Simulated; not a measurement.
# LuH2, r2SCAN: a self-consistent calculation at fixed positions

Program: an electronic-structure code (development build), plane waves with its own PAW datasets. The cell is strained, with displaced atoms. It was generated, and needn't be a real material.

## Input

Lengths are in Å, energies in eV and positions fractional. Keys for the starting density, mixing and convergence are left out.

```yaml
crystal:
  lattice:
    - [0.008341, 2.537044, 2.495345]
    - [2.53836, -0.005327, 2.509014]
    - [2.526846, 2.539199, 0.006186]
  atoms:
    - { symbol: Lu, position: [0.037382, 0.957229, 0.073367] }
    - { symbol: H, position: [0.25834, 0.234854, 0.185946] }
    - { symbol: H, position: [0.680652, 0.696512, 0.857535] }
kpoints:
  mp_grid: { grid: [6, 6, 6], shift: [0.0, 0.5, 0.5] }
magnetization:
  spin_polarized: false
scf:
  occupations: { method: fermi_dirac }
  lower_state_search: "off"
hamiltonian:
  pseudopotentials: { kind: paw }
  xc: r2scan
basis:
  ecutwfc: 500
```

## Result

- Free energy: -14777.0711 eV per cell, -4925.6904 eV per atom (its zero depends on the PAW datasets)
- Energy extrapolated to zero smearing: -14777.0594 eV per cell
- Valence electrons: 27
- k-points at the start of the run: 108
- Spin: not polarised

Electrons near each atom are the smooth valence density's integral over a sphere (radii in Å: Lu 1.40, H 0.66). The spheres may overlap, only waves up to 11 Å⁻¹ are summed, and the values aren't ionic charges.

| Atom | Electrons |
|---|---|
| Lu 1 | 23.02 |
| H 2 | 0.75 |
| H 3 | 0.73 |

Long-wave Fourier components of the smooth valence density, as its integral over the cell times exp(-iG·r), in electrons:

| h k l | d, Å | Re | Im |
|---|---|---|---|
| 0 1 0 | 2.925 | 16.1 | 4.45 |
| 1 1 1 | 2.916 | 15.1 | -7.04 |
| 0 0 1 | 2.907 | 15.9 | -7.62 |
| 1 0 0 | 2.903 | 16.0 | -3.98 |
| 1 0 1 | 2.541 | 10.6 | -10.0 |
| 0 1 1 | 2.528 | 13.9 | -3.05 |
| 1 1 0 | 2.499 | 14.1 | 0.01 |
| 1 -1 0 | 1.793 | 10.6 | -5.38 |
| 1 1 2 | 1.791 | 7.68 | -8.54 |
| 1 2 1 | 1.784 | 11.7 | -1.33 |
| 0 1 -1 | 1.784 | 8.91 | 7.64 |
| 2 1 1 | 1.779 | 9.45 | -6.36 |
| 1 0 -1 | 1.770 | 11.3 | 2.67 |
| 1 -1 1 | 1.532 | 5.30 | -7.33 |

This state isn't known to be the ground state.
